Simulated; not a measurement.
# Cl8B8, r2SCAN: a self-consistent calculation at fixed positions

Program: an electronic-structure code (development build), plane waves with its own PAW datasets. The cell matches entry 9008995 of the Crystallography Open Database, at 1.014 times its volume per atom.

## Input

Lengths are in Å, energies in eV and positions fractional. Keys for the starting density, mixing and convergence are left out.

```yaml
crystal:
  lattice:
    - [8.12774451, 0.0, 0.0]
    - [0.0, 8.12774451, 0.0]
    - [0.0, 0.0, 5.47542739]
  atoms:
    - { symbol: Cl, position: [0.0, 0.2756, 0.205] }
    - { symbol: Cl, position: [0.2244, 0.5, 0.705] }
    - { symbol: Cl, position: [0.0, 0.7244, 0.205] }
    - { symbol: Cl, position: [0.7756, 0.5, 0.705] }
    - { symbol: Cl, position: [0.5, 0.2244, 0.295] }
    - { symbol: Cl, position: [0.7244, 0.0, 0.795] }
    - { symbol: Cl, position: [0.5, 0.7756, 0.295] }
    - { symbol: Cl, position: [0.2756, 0.0, 0.795] }
    - { symbol: B, position: [0.0, 0.1043, 0.3873] }
    - { symbol: B, position: [0.3957, 0.5, 0.8873] }
    - { symbol: B, position: [0.0, 0.8957, 0.3873] }
    - { symbol: B, position: [0.6043, 0.5, 0.8873] }
    - { symbol: B, position: [0.5, 0.3957, 0.1127] }
    - { symbol: B, position: [0.8957, 0.0, 0.6127] }
    - { symbol: B, position: [0.5, 0.6043, 0.1127] }
    - { symbol: B, position: [0.1043, 0.0, 0.6127] }
kpoints:
  mp_grid: { grid: [3, 3, 4], shift: [0.5, 0.5, 0.5] }
magnetization:
  spin_polarized: false
scf:
  occupations: { method: fermi_dirac }
  lower_state_search: "off"
hamiltonian:
  pseudopotentials: { kind: paw }
  xc: r2scan
basis:
  ecutwfc: 500
```

## Result

- Free energy: -9927.7257 eV per cell, -620.4829 eV per atom (its zero depends on the PAW datasets)
- Energy extrapolated to zero smearing: -9927.7257 eV per cell
- Valence electrons: 80
- k-points at the start of the run: 6
- Spin: not polarised

Electrons near each atom are the smooth valence density's integral over a sphere (radii in Å: Cl 1.28, B 1.15). The spheres may overlap, only waves up to 11 Å⁻¹ are summed, and the values aren't ionic charges.

| Atom | Electrons |
|---|---|
| Cl 1 | 6.36 |
| Cl 2 | 6.36 |
| Cl 3 | 6.36 |
| Cl 4 | 6.36 |
| Cl 5 | 6.36 |
| Cl 6 | 6.36 |
| Cl 7 | 6.36 |
| Cl 8 | 6.36 |
| B 9 | 3.47 |
| B 10 | 3.47 |
| B 11 | 3.47 |
| B 12 | 3.47 |
| B 13 | 3.47 |
| B 14 | 3.47 |
| B 15 | 3.47 |
| B 16 | 3.47 |

Long-wave Fourier components of the smooth valence density, as the integral over the cell of the density times exp(-iG·r), in electrons:

| h k l | d, Å | Re | Im |
|---|---|---|---|
| 1 1 0 | 5.747 | 7.71 | 0.00 |
| 1 -1 0 | 5.747 | 7.71 | 0.00 |
| 0 1 1 | 4.541 | -6.51 | 0.00 |
| 0 1 -1 | 4.541 | -6.51 | 0.00 |
| 1 0 1 | 4.541 | -6.51 | 0.00 |
| 1 0 -1 | 4.541 | -6.51 | 0.00 |
| 0 2 0 | 4.064 | 10.4 | 0.00 |
| 2 0 0 | 4.064 | 10.4 | 0.00 |
| 0 2 1 | 3.263 | 0.00 | 31.5 |
| 0 2 -1 | 3.263 | 0.00 | -31.5 |
| 2 0 1 | 3.263 | 0.00 | -31.5 |
| 2 0 -1 | 3.263 | 0.00 | 31.5 |
| 1 2 1 | 3.028 | -8.97 | 0.00 |
| 1 2 -1 | 3.028 | -8.97 | 0.00 |

This state isn't known to be the ground state.
